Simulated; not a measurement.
# Mn8Li4, r2SCAN: a self-consistent calculation at fixed positions

Program: an electronic-structure code (development build), plane waves with its own PAW datasets. The cell is disordered. It was generated, and needn't be a real material.

## Input

Lengths are in Å, energies in eV and positions fractional. Keys for the starting density, mixing and convergence are left out.

```yaml
crystal:
  lattice:
    - [6.04308, -1.165342, -0.129605]
    - [0.066337, 5.129985, 0.573088]
    - [-0.465623, 0.213321, 4.849737]
  atoms:
    - { symbol: Mn, position: [0.357031, 0.824551, 0.973567] }
    - { symbol: Mn, position: [0.804884, 0.191913, 0.882769] }
    - { symbol: Mn, position: [0.644775, 0.632596, 0.262359] }
    - { symbol: Mn, position: [0.096157, 0.017177, 0.210139] }
    - { symbol: Mn, position: [0.449653, 0.253623, 0.643622] }
    - { symbol: Mn, position: [0.384786, 0.788938, 0.495822] }
    - { symbol: Mn, position: [0.999687, 0.612573, 0.515082] }
    - { symbol: Mn, position: [0.939919, 0.634756, 0.986953] }
    - { symbol: Li, position: [0.464285, 0.213017, 0.176482] }
    - { symbol: Li, position: [0.786771, 0.103261, 0.389505] }
    - { symbol: Li, position: [0.200343, 0.395758, 0.888576] }
    - { symbol: Li, position: [0.07709, 0.016664, 0.698229] }
kpoints:
  mp_grid: { grid: [3, 4, 4], shift: [0.5, 0.0, 0.5] }
magnetization:
  spin_polarized: false
scf:
  occupations: { method: fermi_dirac }
  lower_state_search: "off"
hamiltonian:
  pseudopotentials: { kind: paw }
  xc: r2scan
basis:
  ecutwfc: 500
```

## Result

- Free energy: -32036.8857 eV per cell, -2669.7405 eV per atom (its zero depends on the PAW datasets)
- Energy extrapolated to zero smearing: -32036.5991 eV per cell
- Valence electrons: 132
- k-points at the start of the run: 24
- Spin: not polarised

Electrons near each atom are the smooth valence density's integral over a sphere (radii in Å: Mn 1.40, Li 1.40). The spheres may overlap, only waves up to 11 Å⁻¹ are summed, and the values aren't ionic charges.

| Atom | Electrons |
|---|---|
| Mn 1 | 14.74 |
| Mn 2 | 14.54 |
| Mn 3 | 14.64 |
| Mn 4 | 14.79 |
| Mn 5 | 14.48 |
| Mn 6 | 14.74 |
| Mn 7 | 14.73 |
| Mn 8 | 14.75 |
| Li 9 | 3.60 |
| Li 10 | 3.22 |
| Li 11 | 3.66 |
| Li 12 | 3.78 |

Long-wave Fourier components of the smooth valence density, as its integral over the cell times exp(-iG·r), in electrons:

| h k l | d, Å | Re | Im |
|---|---|---|---|
| 1 0 0 | 6.028 | 3.25 | -4.77 |
| 0 1 0 | 5.034 | 2.11 | 19.9 |
| 0 0 1 | 4.796 | 3.89 | -2.31 |
| 1 -1 0 | 4.215 | -15.9 | -19.5 |
| 1 0 -1 | 3.947 | 10.0 | 11.6 |
| 0 1 1 | 3.731 | 26.6 | -4.73 |
| 1 1 0 | 3.588 | 6.71 | -12.3 |
| 1 0 1 | 3.585 | 14.3 | 4.51 |
| 1 -1 -1 | 3.495 | -0.98 | 26.4 |
| 0 1 -1 | 3.261 | -11.4 | -0.49 |
| 2 0 0 | 3.014 | 18.1 | 19.6 |
| 1 1 1 | 2.925 | -14.9 | -9.84 |
| 1 -1 1 | 2.915 | -5.30 | -18.7 |
| 1 1 -1 | 2.824 | 27.2 | -6.02 |

This state isn't known to be the ground state.
